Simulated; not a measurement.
# Ag4In2Li2, RPBE: a self-consistent calculation at fixed positions

Program: an electronic-structure code (development build), plane waves with its own PAW datasets. The cell is strained, with displaced atoms. It was generated, and needn't be a real material.

## Input

Lengths are in Å, energies in eV and positions fractional. Keys for the starting density, mixing and convergence are left out.

```yaml
crystal:
  lattice:
    - [-3.178229, 6.38517, 3.189002]
    - [3.184163, 0.004227, 3.186482]
    - [3.183594, 3.192869, 0.004796]
  atoms:
    - { symbol: Ag, position: [0.158167, 0.369584, 0.284169] }
    - { symbol: Ag, position: [0.602767, 0.892185, 0.273369] }
    - { symbol: Ag, position: [0.36036, 0.12066, 0.758427] }
    - { symbol: Ag, position: [0.869368, 0.641148, 0.80757] }
    - { symbol: In, position: [0.983045, 0.993012, 0.999409] }
    - { symbol: In, position: [0.50682, 0.574746, 0.983418] }
    - { symbol: Li, position: [0.281126, 0.764236, 0.508389] }
    - { symbol: Li, position: [0.722091, 0.272525, 0.555914] }
kpoints:
  mp_grid: { grid: [3, 5, 5], shift: [0.0, 0.0, 0.5] }
magnetization:
  spin_polarized: false
scf:
  occupations: { method: fermi_dirac }
  lower_state_search: "off"
hamiltonian:
  pseudopotentials: { kind: paw }
  xc: rpbe
basis:
  ecutwfc: 420
```

## Result

- Free energy: -42017.1452 eV per cell, -5252.1432 eV per atom (its zero depends on the PAW datasets)
- Energy extrapolated to zero smearing: -42017.1091 eV per cell
- Valence electrons: 108
- k-points at the start of the run: 38
- Spin: not polarised

Electrons near each atom are the smooth valence density's integral over a sphere (radii in Å: Ag 1.40, In 1.40, Li 1.40). The spheres may overlap, only waves up to 11 Å⁻¹ are summed, and the values aren't ionic charges.

| Atom | Electrons |
|---|---|
| Ag 1 | 18.19 |
| Ag 2 | 18.28 |
| Ag 3 | 18.25 |
| Ag 4 | 18.24 |
| In 5 | 11.68 |
| In 6 | 11.81 |
| Li 7 | 3.10 |
| Li 8 | 2.90 |

Long-wave Fourier components of the smooth valence density, as the integral over the cell of the density times exp(-iG·r), in electrons:

| h k l | d, Å | Re | Im |
|---|---|---|---|
| 1 0 0 | 7.358 | -4.77 | -3.08 |
| 1 0 1 | 3.846 | 1.10 | 8.72 |
| 0 1 1 | 3.842 | -2.90 | 8.33 |
| 0 1 0 | 3.840 | 3.66 | 4.31 |
| 1 1 1 | 3.684 | 15.0 | -0.63 |
| 2 0 0 | 3.679 | 8.04 | 2.71 |
| 1 -1 0 | 3.677 | 15.6 | 3.09 |
| 0 0 1 | 3.676 | 14.2 | 1.32 |
| 2 0 1 | 3.192 | -29.9 | 9.15 |
| 1 1 0 | 3.185 | -33.7 | -2.05 |
| 1 -1 -1 | 3.182 | -31.0 | -8.45 |
| 2 1 1 | 2.929 | -0.50 | -5.98 |
| 2 -1 0 | 2.923 | 8.90 | -8.56 |
| 1 0 -1 | 2.920 | 5.56 | 2.74 |

This state isn't known to be the ground state.
